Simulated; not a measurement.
# Pd10In6, r2SCAN: a self-consistent calculation at fixed positions

Program: an electronic-structure code (development build), plane waves with its own PAW datasets. The cell is strained, with displaced atoms. It was generated, and needn't be a real material.

## Input

Lengths are in Å, energies in eV and positions fractional. Keys for the starting density, mixing and convergence are left out.

```yaml
crystal:
  lattice:
    - [10.979787, -0.436771, -0.113274]
    - [-0.221953, 5.387914, -0.013605]
    - [-0.043572, -0.010298, 4.186399]
  atoms:
    - { symbol: Pd, position: [0.240252, 0.086332, 0.992572] }
    - { symbol: Pd, position: [0.764335, 0.95228, 0.017466] }
    - { symbol: Pd, position: [0.708249, 0.410533, 0.046833] }
    - { symbol: Pd, position: [0.255873, 0.581237, 0.981504] }
    - { symbol: In, position: [0.153383, 0.34849, 0.507465] }
    - { symbol: In, position: [0.84005, 0.630684, 0.469338] }
    - { symbol: In, position: [0.640792, 0.130784, 0.517566] }
    - { symbol: In, position: [0.365701, 0.860427, 0.526875] }
    - { symbol: Pd, position: [0.002318, 0.475745, 0.02319] }
    - { symbol: Pd, position: [0.498425, 0.992701, 0.040076] }
    - { symbol: Pd, position: [0.387729, 0.318141, 0.485641] }
    - { symbol: Pd, position: [0.608102, 0.71886, 0.536234] }
    - { symbol: Pd, position: [0.888146, 0.194316, 0.524407] }
    - { symbol: Pd, position: [0.113584, 0.792827, 0.543087] }
    - { symbol: In, position: [0.998489, 0.968897, 0.01686] }
    - { symbol: In, position: [0.497836, 0.480497, 0.010517] }
kpoints:
  mp_grid: { grid: [2, 4, 4], shift: [0.0, 0.0, 0.5] }
magnetization:
  spin_polarized: false
scf:
  occupations: { method: fermi_dirac }
  lower_state_search: "off"
hamiltonian:
  pseudopotentials: { kind: paw }
  xc: r2scan
basis:
  ecutwfc: 500
```

## Result

- Free energy: -103533.5561 eV per cell, -6470.8473 eV per atom (its zero depends on the PAW datasets)
- Energy extrapolated to zero smearing: -103533.4548 eV per cell
- Valence electrons: 258
- k-points at the start of the run: 16
- Spin: not polarised

Electrons near each atom are the smooth valence density's integral over a sphere (radii in Å: Pd 1.40, In 1.40). The spheres may overlap, only waves up to 11 Å⁻¹ are summed, and the values aren't ionic charges.

| Atom | Electrons |
|---|---|
| Pd 1 | 17.51 |
| Pd 2 | 17.55 |
| Pd 3 | 17.68 |
| Pd 4 | 17.56 |
| In 5 | 11.82 |
| In 6 | 11.74 |
| In 7 | 12.05 |
| In 8 | 11.80 |
| Pd 9 | 17.45 |
| Pd 10 | 17.61 |
| Pd 11 | 17.66 |
| Pd 12 | 17.74 |
| Pd 13 | 17.53 |
| Pd 14 | 17.55 |
| In 15 | 11.78 |
| In 16 | 11.97 |

Long-wave Fourier components of the smooth valence density, as its integral over the cell times exp(-iG·r), in electrons:

| h k l | d, Å | Re | Im |
|---|---|---|---|
| 1 0 0 | 10.951 | -5.23 | -0.98 |
| 2 0 0 | 5.475 | -8.45 | -5.57 |
| 0 1 0 | 5.375 | 2.11 | -4.03 |
| 1 -1 0 | 4.987 | -7.70 | 5.20 |
| 1 1 0 | 4.678 | -3.89 | 4.85 |
| 0 0 1 | 4.186 | 9.60 | -1.47 |
| 2 -1 0 | 4.001 | -19.5 | 0.73 |
| 1 0 -1 | 3.938 | -7.53 | -3.99 |
| 1 0 1 | 3.883 | 8.68 | 1.11 |
| 2 1 0 | 3.689 | 18.7 | 6.13 |
| 3 0 0 | 3.650 | 1.55 | 1.78 |
| 2 0 -1 | 3.360 | -11.3 | -1.96 |
| 0 1 -1 | 3.312 | 7.17 | -7.14 |
| 0 1 1 | 3.292 | -5.19 | -0.76 |

This state isn't known to be the ground state.
